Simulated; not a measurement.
# Si2O2, r2SCAN: a self-consistent calculation at fixed positions

Program: an electronic-structure code (development build), plane waves with its own PAW datasets. The cell is disordered. It was generated, and needn't be a real material.

## Input

Lengths are in Å, energies in eV and positions fractional. Keys for the starting density, mixing and convergence are left out.

```yaml
crystal:
  lattice:
    - [3.336764, 0.144451, -0.207208]
    - [0.321132, 3.403497, -0.36905]
    - [0.418914, -0.035341, 3.439077]
  atoms:
    - { symbol: Si, position: [0.78335, 0.364956, 0.21157] }
    - { symbol: Si, position: [0.3152, 0.937499, 0.446872] }
    - { symbol: O, position: [0.878963, 0.817174, 0.865171] }
    - { symbol: O, position: [0.331363, 0.458693, 0.81759] }
kpoints:
  mp_grid: { grid: [5, 5, 5], shift: [0.0, 0.0, 0.5] }
magnetization:
  spin_polarized: false
scf:
  occupations: { method: gaussian, width: 0.0629 }
  lower_state_search: "off"
hamiltonian:
  pseudopotentials: { kind: paw }
  xc: r2scan
basis:
  ecutwfc: 500
```

## Result

- Free energy: -2408.8341 eV per cell, -602.2085 eV per atom (its zero depends on the PAW datasets)
- Energy extrapolated to zero smearing: -2408.8330 eV per cell
- Valence electrons: 20
- k-points at the start of the run: 63
- Spin: not polarised

Electrons near each atom are the smooth valence density's integral over a sphere (radii in Å: Si 1.40, O 0.95). The spheres may overlap, only waves up to 11 Å⁻¹ are summed, and the values aren't ionic charges.

| Atom | Electrons |
|---|---|
| Si 1 | 3.63 |
| Si 2 | 3.56 |
| O 3 | 5.68 |
| O 4 | 5.68 |

Long-wave Fourier components of the smooth valence density, as its integral over the cell times exp(-iG·r), in electrons:

| h k l | d, Å | Re | Im |
|---|---|---|---|
| 0 0 1 | 3.436 | 4.01 | 5.92 |
| 0 1 0 | 3.381 | -2.24 | 2.55 |
| 1 0 0 | 3.303 | 0.78 | -0.70 |
| 1 1 0 | 2.562 | -0.03 | 6.49 |
| 0 1 -1 | 2.562 | 1.13 | 3.90 |
| 1 0 1 | 2.475 | 2.53 | 1.15 |
| 1 0 -1 | 2.297 | -0.05 | 0.23 |
| 0 1 1 | 2.282 | -2.41 | -0.33 |
| 1 -1 0 | 2.203 | 5.49 | 1.12 |
| 1 1 -1 | 2.083 | 4.94 | 3.56 |
| 1 1 1 | 2.026 | -5.46 | 3.19 |
| 1 -1 1 | 1.970 | 1.67 | 4.00 |
| 1 -1 -1 | 1.758 | 2.95 | -3.18 |
| 0 0 2 | 1.718 | -1.95 | 4.33 |

This state isn't known to be the ground state.
